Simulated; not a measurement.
# Sr2GaTaO6, a composed functional: a self-consistent calculation at fixed positions

Program: an electronic-structure code (development build), plane waves with its own PAW datasets. The cell is a known structure type with other elements put in, then strained and with its atoms displaced. It was generated, and needn't be a real material.

## Input

Lengths are in Å, energies in eV and positions fractional. Keys for the starting density, mixing and convergence are left out.

```yaml
crystal:
  lattice:
    - [-0.027616, 5.647339, -0.020418]
    - [5.596541, -0.027616, 0.02783]
    - [2.764733, 2.824337, -3.996534]
  atoms:
    - { symbol: Sr, position: [0.742164, 0.233695, 0.485971] }
    - { symbol: Sr, position: [0.225238, 0.737011, 0.511398] }
    - { symbol: Ga, position: [0.988131, 0.994845, 0.007237] }
    - { symbol: Ta, position: [0.511454, 0.473317, 0.015582] }
    - { symbol: O, position: [0.294266, 0.25439, 0.477578] }
    - { symbol: O, position: [0.724425, 0.763401, 0.531864] }
    - { symbol: O, position: [0.257707, 0.262963, 0.977247] }
    - { symbol: O, position: [0.210208, 0.718869, 0.970981] }
    - { symbol: O, position: [0.698491, 0.757973, 0.000793] }
    - { symbol: O, position: [0.780744, 0.276631, 0.978331] }
kpoints:
  mp_grid: { grid: [4, 4, 5], shift: [0.5, 0.0, 0.0] }
magnetization:
  spin_polarized: false
scf:
  occupations: { method: gaussian, width: 0.1176 }
  lower_state_search: "off"
hamiltonian:
  pseudopotentials: { kind: paw }
  xc: { exchange: rpw86, correlation: pbe }
basis:
  ecutwfc: 420
```

## Result

- Free energy: -24432.0140 eV per cell, -2443.2014 eV per atom (its zero depends on the PAW datasets)
- Energy extrapolated to zero smearing: -24432.0140 eV per cell
- Valence electrons: 82
- k-points at the start of the run: 40
- Spin: not polarised

Electrons near each atom are the smooth valence density's integral over a sphere (radii in Å: Sr 1.40, Ga 1.40, Ta 1.40, O 0.95). The spheres may overlap, only waves up to 11 Å⁻¹ are summed, and the values aren't ionic charges.

| Atom | Electrons |
|---|---|
| Sr 1 | 8.07 |
| Sr 2 | 8.05 |
| Ga 3 | 12.43 |
| Ta 4 | 12.44 |
| O 5 | 5.82 |
| O 6 | 5.77 |
| O 7 | 5.75 |
| O 8 | 5.69 |
| O 9 | 5.82 |
| O 10 | 5.84 |

Long-wave Fourier components of the smooth valence density, as its integral over the cell times exp(-iG·r), in electrons:

| h k l | d, Å | Re | Im |
|---|---|---|---|
| 1 0 1 | 4.629 | 3.96 | 1.92 |
| 0 1 0 | 4.607 | -0.07 | -1.09 |
| 1 0 0 | 4.598 | 0.26 | 1.38 |
| 0 1 1 | 4.564 | -3.38 | -1.06 |
| 0 0 1 | 4.000 | 16.6 | 1.29 |
| 1 -1 0 | 3.994 | 15.8 | 0.17 |
| 1 1 1 | 3.956 | 15.8 | -2.91 |
| 1 -1 1 | 2.844 | 14.1 | -0.82 |
| 2 0 1 | 2.824 | 15.7 | -4.53 |
| 1 1 0 | 2.815 | 13.9 | 3.89 |
| 1 1 2 | 2.810 | 13.2 | 3.77 |
| 1 -1 -1 | 2.809 | 14.8 | 2.10 |
| 0 2 1 | 2.798 | 14.5 | 1.05 |
| 2 -1 1 | 2.421 | 1.82 | 1.09 |

This state isn't known to be the ground state.
